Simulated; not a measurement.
# F6Nd2Al2, PBE +U: a self-consistent calculation at fixed positions

Program: an electronic-structure code (development build), plane waves with its own PAW datasets. The cell is a known structure type with other elements put in, at an estimated volume. It was generated, and needn't be a real material.

## Input

Lengths are in Å, energies in eV and positions fractional. Keys for the starting density, mixing and convergence are left out.

```yaml
crystal:
  lattice:
    - [2.747622, 1.586345, 4.458619]
    - [-2.747622, 1.586345, 4.458619]
    - [0.0, -3.17268, 4.458619]
  atoms:
    - { symbol: F, position: [0.7943, 0.7057, 0.25] }
    - { symbol: F, position: [0.25, 0.7943, 0.7057] }
    - { symbol: F, position: [0.7057, 0.25, 0.7943] }
    - { symbol: F, position: [0.2057, 0.2943, 0.75] }
    - { symbol: F, position: [0.75, 0.2057, 0.2943] }
    - { symbol: F, position: [0.2943, 0.75, 0.2057] }
    - { symbol: Nd, position: [0.25, 0.25, 0.25], spin: 3.0 }
    - { symbol: Nd, position: [0.75, 0.75, 0.75], spin: 3.0 }
    - { symbol: Al, position: [0.0, 0.0, 0.0] }
    - { symbol: Al, position: [0.5, 0.5, 0.5] }
kpoints:
  mp_grid: { grid: [4, 4, 4], shift: [0.0, 0.0, 0.0] }
magnetization:
  spin_polarized: true
scf:
  occupations: { method: fermi_dirac }
hamiltonian:
  pseudopotentials: { kind: paw }
  xc: pbe
  hubbard:
    sites: [{ species: Nd, l: f, u_eff: 2.36 }]
    projectors: all-electron-ortho-atomic
basis:
  ecutwfc: 420
```

## Result

- Free energy: -20588.0752 eV per cell, -2058.8075 eV per atom (its zero depends on the PAW datasets)
- Energy extrapolated to zero smearing: -20588.0070 eV per cell
- Valence electrons: 76
- k-points at the start of the run: 36 (the crystal's symmetry wasn't imposed)
- Spin: collinear
- Total spin moment of the cell: about 9.8 μB

Electrons near each atom are the smooth valence density's integral over a sphere (radii in Å: F 0.96, Nd 1.40, Al 1.40). The spheres may overlap, only waves up to 11 Å⁻¹ are summed, and the values aren't ionic charges. The spin moments are the program's own, from other spheres that don't overlap.

| Atom | Electrons | Spin moment, μB |
|---|---|---|
| F 1 | 6.79 | 0.04 |
| F 2 | 6.79 | 0.04 |
| F 3 | 6.79 | 0.04 |
| F 4 | 6.79 | 0.04 |
| F 5 | 6.79 | 0.04 |
| F 6 | 6.79 | 0.04 |
| Nd 7 | 11.89 | 3.81 |
| Nd 8 | 11.89 | 3.81 |
| Al 9 | 3.23 | 0.04 |
| Al 10 | 3.23 | 0.04 |

Long-wave Fourier components of the smooth valence density, as its integral over the cell times exp(-iG·r), in electrons:

| h k l | d, Å | Re | Im |
|---|---|---|---|
| 1 1 0 | 3.877 | -4.45 | 0.01 |
| 1 0 1 | 3.877 | -4.45 | 0.01 |
| 0 1 1 | 3.877 | -4.45 | 0.01 |
| 0 1 -1 | 2.748 | 1.71 | 0.00 |
| 1 0 -1 | 2.748 | 1.71 | 0.00 |
| 1 -1 0 | 2.748 | 1.71 | 0.00 |
| 2 1 1 | 2.736 | 3.15 | -0.02 |
| 1 2 1 | 2.736 | 3.15 | -0.02 |
| 1 1 2 | 2.736 | 3.15 | -0.02 |
| 2 1 0 | 2.339 | -9.94 | 0.00 |
| 1 2 0 | 2.339 | 9.94 | 0.00 |
| 0 1 2 | 2.339 | 9.94 | 0.00 |
| 1 0 2 | 2.339 | -9.94 | 0.00 |
| 2 0 1 | 2.339 | 9.94 | 0.00 |

This state isn't known to be the ground state. An open f shell has many self-consistent states, and a run often ends in a higher one.
